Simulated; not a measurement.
# Pt2CdGeP4, B3LYP5: a self-consistent calculation at fixed positions

Program: an electronic-structure code (development build), plane waves with its own PAW datasets. The cell is a known structure type with other elements put in, at an estimated volume. It was generated, and needn't be a real material.

## Input

Lengths are in Å, energies in eV and positions fractional. Keys for the starting density, mixing and convergence are left out.

```yaml
crystal:
  lattice:
    - [-3.580693, 3.580693, 3.023245]
    - [3.580693, -3.580693, 3.023245]
    - [3.580693, 3.580693, -3.023245]
  atoms:
    - { symbol: Pt, position: [0.5, 0.0, 0.5] }
    - { symbol: Pt, position: [0.0, 0.5, 0.5] }
    - { symbol: Cd, position: [0.5, 0.5, 0.0] }
    - { symbol: Ge, position: [0.0, 0.0, 0.0] }
    - { symbol: P, position: [0.94972, 0.94972, 0.34988] }
    - { symbol: P, position: [0.05028, 0.40016, 0.0] }
    - { symbol: P, position: [0.59984, 0.59984, 0.65012] }
    - { symbol: P, position: [0.40016, 0.05028, 0.0] }
kpoints:
  mp_grid: { grid: [2, 2, 2], shift: [0, 0, 0] }
magnetization:
  spin_polarized: false
scf:
  occupations: { method: fermi_dirac }
hamiltonian:
  pseudopotentials: { kind: paw }
  xc: b3lyp5
basis:
  ecutwfc: 420
```

## Result

The hybrid ran on the mesh above. Its free energy and density were then corrected to a 4×4×4 mesh, by adding the change that a BLYP run showed between the two meshes.

- Free energy: -40647.3910 eV per cell, -5080.9239 eV per atom (its zero depends on the PAW datasets)
- Valence electrons: 90
- k-points at the start of the run: 4
- Spin: not polarised

Electrons near each atom are the smooth valence density's integral over a sphere (radii in Å: Pt 1.40, Cd 1.40, Ge 1.40, P 1.39). The spheres may overlap, only waves up to 11 Å⁻¹ are summed, and the values aren't ionic charges.

| Atom | Electrons |
|---|---|
| Pt 1 | 16.63 |
| Pt 2 | 16.63 |
| Cd 3 | 19.14 |
| Ge 4 | 13.63 |
| P 5 | 4.40 |
| P 6 | 4.40 |
| P 7 | 4.40 |
| P 8 | 4.40 |

Long-wave Fourier components of the smooth valence density, as its integral over the cell times exp(-iG·r), in electrons:

| h k l | d, Å | Re | Im |
|---|---|---|---|
| 0 0 1 | 5.064 | 2.08 | 0.00 |
| 1 -1 0 | 5.064 | 2.08 | 0.00 |
| 0 1 0 | 4.620 | -4.05 | 0.00 |
| 0 1 -1 | 4.620 | -4.05 | 0.00 |
| 1 0 0 | 4.620 | -4.05 | 0.00 |
| 1 0 -1 | 4.620 | -4.05 | 0.00 |
| 1 -1 -1 | 3.581 | 44.9 | 0.00 |
| 1 -1 1 | 3.581 | 44.9 | 0.00 |
| 1 1 -1 | 3.023 | 38.5 | 0.00 |
| 0 1 1 | 2.830 | -3.78 | -4.37 |
| 0 1 -2 | 2.830 | -3.78 | -4.37 |
| 1 0 1 | 2.830 | -3.78 | -4.37 |
| 1 0 -2 | 2.830 | -3.78 | -4.37 |
| 1 -2 0 | 2.830 | -3.78 | -4.37 |

This state isn't known to be the ground state.
